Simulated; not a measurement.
# Ge3Yb3Ag3, PBE: a self-consistent calculation at fixed positions

Program: an electronic-structure code (development build), plane waves with its own PAW datasets. The cell matches entry 8103393 of the Crystallography Open Database, at 0.969 times its volume per atom.

## Input

Lengths are in Å, energies in eV and positions fractional. Keys for the starting density, mixing and convergence are left out.

```yaml
crystal:
  lattice:
    - [6.97881987, 0.0, 0.0]
    - [-3.48940993, 6.04383771, 0.0]
    - [0.0, 0.0, 4.09551951]
  atoms:
    - { symbol: Ge, position: [0.0, 0.0, 0.0] }
    - { symbol: Yb, position: [0.58159, 0.0, 0.0] }
    - { symbol: Yb, position: [0.41841, 0.41841, 0.0] }
    - { symbol: Yb, position: [0.0, 0.58159, 0.0] }
    - { symbol: Ge, position: [0.3333, 0.6667, 0.5] }
    - { symbol: Ge, position: [0.6667, 0.3333, 0.5] }
    - { symbol: Ag, position: [0.25011, 0.0, 0.5] }
    - { symbol: Ag, position: [0.74989, 0.74989, 0.5] }
    - { symbol: Ag, position: [0.0, 0.25011, 0.5] }
kpoints:
  mp_grid: { grid: [3, 3, 5], shift: [0.0, 0.0, 0.0] }
magnetization:
  spin_polarized: true
scf:
  occupations: { method: tetrahedron }
hamiltonian:
  pseudopotentials: { kind: paw }
  xc: pbe
basis:
  ecutwfc: 420
```

## Result

- Free energy: -77045.8246 eV per cell, -8560.6472 eV per atom (its zero depends on the PAW datasets)
- Valence electrons: 171
- k-points at the start of the run: 12
- Spin: collinear, with every site's spin moment under 0.01 μB

Electrons near each atom are the smooth valence density's integral over a sphere (radii in Å: Ge 1.40, Yb 1.40, Ag 1.40). The spheres may overlap, only waves up to 11 Å⁻¹ are summed, and the values aren't ionic charges.

| Atom | Electrons |
|---|---|
| Ge 1 | 13.09 |
| Yb 2 | 22.12 |
| Yb 3 | 22.12 |
| Yb 4 | 22.12 |
| Ge 5 | 13.15 |
| Ge 6 | 13.15 |
| Ag 7 | 18.27 |
| Ag 8 | 18.27 |
| Ag 9 | 18.27 |

Long-wave Fourier components of the smooth valence density, as its integral over the cell times exp(-iG·r), in electrons:

| h k l | d, Å | Re | Im |
|---|---|---|---|
| 0 1 0 | 6.044 | 1.01 | 0.00 |
| 1 0 0 | 6.044 | 1.01 | 0.00 |
| 1 -1 0 | 6.044 | 1.00 | 0.00 |
| 0 0 1 | 4.096 | 0.88 | 0.00 |
| 1 1 0 | 3.489 | -4.12 | 4.88 |
| 1 -2 0 | 3.489 | -4.12 | 4.88 |
| 2 -1 0 | 3.489 | -4.12 | -4.88 |
| 1 0 1 | 3.390 | -5.98 | 0.00 |
| 1 0 -1 | 3.390 | -5.98 | 0.00 |
| 0 1 1 | 3.390 | -5.98 | 0.00 |
| 0 1 -1 | 3.390 | -5.98 | 0.00 |
| 1 -1 1 | 3.390 | -5.97 | 0.00 |
| 1 -1 -1 | 3.390 | -5.97 | 0.00 |
| 0 2 0 | 3.022 | 20.8 | 0.00 |

This state isn't known to be the ground state.
